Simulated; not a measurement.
# C, PBE: a self-consistent calculation at fixed positions

Program: an electronic-structure code (development build), plane waves with its own PAW datasets. The system is an isolated atom, molecule or cluster in a periodic box.

## Input

Lengths are in Å, energies in eV and positions fractional. Keys for the starting density, mixing and convergence are left out.

```yaml
crystal:
  lattice:
    - [5.301891, 0.0, 0.0]
    - [0.0, 8.500823, 0.0]
    - [0.0, 0.0, 9.091501]
  atoms:
    - { symbol: C, position: [0.789354, 0.80277, 0.347153] }
kpoints:
  mp_grid: { grid: [1, 1, 1], shift: [0.0, 0.0, 0.0] }
magnetization:
  spin_polarized: false
scf:
  occupations: { method: fermi_dirac }
  lower_state_search: "off"
hamiltonian:
  pseudopotentials: { kind: paw }
  xc: pbe
basis:
  ecutwfc: 420
```

## Result

- Free energy: -242.0671 eV per cell, -242.0671 eV per atom (its zero depends on the PAW datasets)
- Energy extrapolated to zero smearing: -241.8772 eV per cell
- Valence electrons: 4
- k-points at the start of the run: 1
- Spin: not polarised

Electrons near each atom are the smooth valence density's integral over a sphere (radii in Å: C 1.06). The spheres may overlap, only waves up to 11 Å⁻¹ are summed, and the values aren't ionic charges.

| Atom | Electrons |
|---|---|
| C 1 | 2.86 |

Long-wave Fourier components of the smooth valence density, as its integral over the cell times exp(-iG·r), in electrons:

| h k l | d, Å | Re | Im |
|---|---|---|---|
| 0 0 1 | 9.091 | -2.11 | -3.02 |
| 0 1 0 | 8.501 | 1.19 | 3.45 |
| 0 1 1 | 6.209 | 1.98 | -2.73 |
| 0 1 -1 | 6.209 | -3.25 | -0.93 |
| 1 0 0 | 5.302 | 0.79 | 3.13 |
| 1 0 1 | 4.580 | 1.96 | -2.26 |
| 1 0 -1 | 4.580 | -2.80 | -1.06 |
| 0 0 2 | 4.546 | -1.01 | 2.76 |
| 1 1 0 | 4.499 | -2.48 | 1.62 |
| 1 -1 0 | 4.499 | 2.95 | 0.25 |
| 0 2 0 | 4.250 | -2.22 | 1.74 |
| 1 1 1 | 4.032 | 2.56 | 1.03 |
| 1 1 -1 | 4.032 | 0.09 | -2.76 |
| 1 -1 1 | 4.032 | -1.39 | -2.38 |

This state isn't known to be the ground state.
